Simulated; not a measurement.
# Ni3Si, HSE06: a self-consistent calculation at fixed positions

Program: an electronic-structure code (development build), plane waves with its own PAW datasets. The cell matches entry 1537795 of the Crystallography Open Database, at 0.992 times its volume per atom.

## Input

Lengths are in Å, energies in eV and positions fractional. Keys for the starting density, mixing and convergence are left out.

```yaml
crystal:
  lattice:
    - [3.541868, 0.0, 0.0]
    - [0.0, 3.541868, 0.0]
    - [0.0, 0.0, 3.541868]
  atoms:
    - { symbol: Ni, position: [0.0, 0.5, 0.5], spin: 2.0 }
    - { symbol: Ni, position: [0.5, 0.0, 0.5], spin: 2.0 }
    - { symbol: Ni, position: [0.5, 0.5, 0.0], spin: 2.0 }
    - { symbol: Si, position: [0.0, 0.0, 0.0] }
kpoints:
  mp_grid: { grid: [5, 5, 5], shift: [0, 0, 0] }
magnetization:
  spin_polarized: true
scf:
  occupations: { method: cold, width: 0.0306 }
hamiltonian:
  pseudopotentials: { kind: paw }
  xc: hse06
basis:
  ecutwfc: 420
```

## Result

- Free energy: -18150.9700 eV per cell, -4537.7425 eV per atom (its zero depends on the PAW datasets)
- Energy extrapolated to zero smearing: -18150.9699 eV per cell
- Valence electrons: 58
- k-points at the start of the run: 10
- Spin: collinear
- Total spin moment of the cell: about 1.8 μB

Electrons near each atom are the smooth valence density's integral over a sphere (radii in Å: Ni 1.38, Si 1.40). The spheres may overlap, only waves up to 11 Å⁻¹ are summed, and the values aren't ionic charges. The spin moments are the program's own, from other spheres that don't overlap.

| Atom | Electrons | Spin moment, μB |
|---|---|---|
| Ni 1 | 18.07 | 0.76 |
| Ni 2 | 18.09 | 0.69 |
| Ni 3 | 18.09 | 0.69 |
| Si 4 | 3.67 | -0.04 |

Long-wave Fourier components of the smooth valence density, as its integral over the cell times exp(-iG·r), in electrons:

| h k l | d, Å | Re | Im |
|---|---|---|---|
| 0 0 1 | 3.542 | -13.1 | 0.00 |
| 0 1 0 | 3.542 | -13.1 | 0.00 |
| 1 0 0 | 3.542 | -13.1 | 0.00 |
| 0 1 1 | 2.505 | -11.9 | 0.00 |
| 0 1 -1 | 2.505 | -11.9 | 0.00 |
| 1 0 1 | 2.505 | -11.8 | 0.00 |
| 1 0 -1 | 2.505 | -11.8 | 0.00 |
| 1 1 0 | 2.505 | -11.8 | 0.00 |
| 1 -1 0 | 2.505 | -11.8 | 0.00 |
| 1 1 1 | 2.045 | 32.0 | 0.00 |
| 1 1 -1 | 2.045 | 32.0 | 0.00 |
| 1 -1 1 | 2.045 | 32.0 | 0.00 |
| 1 -1 -1 | 2.045 | 32.0 | 0.00 |
| 0 0 2 | 1.771 | 28.0 | 0.00 |

This state isn't known to be the ground state.
